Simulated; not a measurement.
# Cl4Se3Nb2, RPBE: a self-consistent calculation at fixed positions

Program: an electronic-structure code (development build), plane waves with its own PAW datasets. The cell is a crystal's, with a point defect. It was generated, and needn't be a real material.

## Input

Lengths are in Å, energies in eV and positions fractional. Keys for the starting density, mixing and convergence are left out.

```yaml
crystal:
  lattice:
    - [6.348931, -0.113032, 0.166578]
    - [-3.271924, 5.912809, -0.015636]
    - [-2.503749, 1.954997, 6.529916]
  atoms:
    - { symbol: Cl, position: [0.578273, 0.346629, 0.212023] }
    - { symbol: Cl, position: [0.417101, 0.636745, 0.783627] }
    - { symbol: Se, position: [0.102717, 0.902228, 0.322178] }
    - { symbol: Cl, position: [0.161199, 0.50698, 0.223004] }
    - { symbol: Cl, position: [0.842355, 0.502433, 0.774823] }
    - { symbol: Se, position: [0.26169, 0.060038, 0.852462] }
    - { symbol: Se, position: [0.731658, 0.954126, 0.159387] }
    - { symbol: Nb, position: [0.12419, 0.275686, 0.985943] }
    - { symbol: Nb, position: [0.874135, 0.752949, 0.99266] }
kpoints:
  mp_grid: { grid: [4, 3, 3], shift: [0.0, 0.5, 0.0] }
magnetization:
  spin_polarized: false
scf:
  occupations: { method: fermi_dirac, width: 0.0912 }
  lower_state_search: "off"
hamiltonian:
  pseudopotentials: { kind: paw }
  xc: rpbe
basis:
  ecutwfc: 420
```

## Result

- Free energy: -29884.4098 eV per cell, -3320.4900 eV per atom (its zero depends on the PAW datasets)
- Energy extrapolated to zero smearing: -29884.3961 eV per cell
- Valence electrons: 102
- k-points at the start of the run: 19
- Spin: not polarised

Electrons near each atom are the smooth valence density's integral over a sphere (radii in Å: Cl 1.28, Se 1.40, Nb 1.40). The spheres may overlap, only waves up to 11 Å⁻¹ are summed, and the values aren't ionic charges.

| Atom | Electrons |
|---|---|
| Cl 1 | 6.22 |
| Cl 2 | 6.28 |
| Se 3 | 14.96 |
| Cl 4 | 6.20 |
| Cl 5 | 6.22 |
| Se 6 | 15.02 |
| Se 7 | 14.98 |
| Nb 8 | 11.18 |
| Nb 9 | 11.14 |

Long-wave Fourier components of the smooth valence density, as its integral over the cell times exp(-iG·r), in electrons:

| h k l | d, Å | Re | Im |
|---|---|---|---|
| 0 0 1 | 6.570 | 36.9 | -12.2 |
| 0 1 0 | 5.602 | 18.1 | 6.93 |
| 1 0 0 | 5.433 | 19.2 | -8.67 |
| 1 -1 -1 | 5.251 | 6.06 | 7.33 |
| 1 -1 0 | 5.147 | 19.5 | -11.7 |
| 0 1 1 | 5.047 | 11.8 | -15.8 |
| 1 0 -1 | 4.557 | -5.05 | 10.6 |
| 1 0 1 | 3.895 | 16.2 | -5.17 |
| 0 1 -1 | 3.758 | -1.20 | 6.29 |
| 1 -1 -2 | 3.511 | -19.1 | 0.36 |
| 1 -1 1 | 3.419 | 18.6 | 4.06 |
| 1 -2 -1 | 3.369 | -5.80 | -0.20 |
| 0 0 2 | 3.285 | -14.8 | 11.2 |
| 0 1 2 | 3.279 | -2.62 | 3.32 |

This state isn't known to be the ground state.
